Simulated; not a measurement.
# BrCl3, PBE: a self-consistent calculation at fixed positions

Program: an electronic-structure code (development build), plane waves with its own PAW datasets. The system is an isolated atom, molecule or cluster in a periodic box.

## Input

Lengths are in Å, energies in eV and positions fractional. Keys for the starting density, mixing and convergence are left out.

```yaml
crystal:
  lattice:
    - [12.23303, 0.0, 0.0]
    - [0.0, 12.23303, 0.0]
    - [0.0, 0.0, 12.23303]
  atoms:
    - { symbol: Br, position: [0.5, 0.5, 0.5] }
    - { symbol: Cl, position: [0.679939164, 0.5, 0.5] }
    - { symbol: Cl, position: [0.410030418, 0.655831887, 0.5] }
    - { symbol: Cl, position: [0.410030418, 0.344168113, 0.5] }
kpoints:
  mp_grid: { grid: [1, 1, 1], shift: [0.0, 0.0, 0.0] }
magnetization:
  spin_polarized: false
scf:
  occupations: { method: fermi_dirac }
  lower_state_search: "off"
hamiltonian:
  pseudopotentials: { kind: paw }
  xc: pbe
basis:
  ecutwfc: 420
```

## Result

- Free energy: -6020.7943 eV per cell, -1505.1986 eV per atom (its zero depends on the PAW datasets)
- Energy extrapolated to zero smearing: -6020.7943 eV per cell
- Valence electrons: 28
- k-points at the start of the run: 1
- Spin: not polarised

Electrons near each atom are the smooth valence density's integral over a sphere (radii in Å: Br 1.40, Cl 1.28). The spheres may overlap, only waves up to 11 Å⁻¹ are summed, and the values aren't ionic charges.

| Atom | Electrons |
|---|---|
| Br 1 | 6.25 |
| Cl 2 | 6.17 |
| Cl 3 | 6.17 |
| Cl 4 | 6.17 |

Long-wave Fourier components of the smooth valence density, as its integral over the cell times exp(-iG·r), in electrons:

| h k l | d, Å | Re | Im |
|---|---|---|---|
| 0 0 1 | 12.233 | -26.7 | 0.00 |
| 0 1 0 | 12.233 | -20.7 | 0.00 |
| 1 0 0 | 12.233 | -20.7 | -1.12 |
| 0 1 1 | 8.650 | 19.7 | 0.00 |
| 0 1 -1 | 8.650 | 19.7 | 0.00 |
| 1 0 1 | 8.650 | 19.7 | 1.06 |
| 1 0 -1 | 8.650 | 19.7 | 1.06 |
| 1 1 0 | 8.650 | 14.9 | -1.97 |
| 1 -1 0 | 8.650 | 14.9 | -1.97 |
| 1 1 1 | 7.063 | -14.1 | 1.88 |
| 1 1 -1 | 7.063 | -14.1 | 1.88 |
| 1 -1 1 | 7.063 | -14.1 | 1.88 |
| 1 -1 -1 | 7.063 | -14.1 | 1.88 |
| 0 0 2 | 6.117 | 23.0 | 0.00 |

This state isn't known to be the ground state.
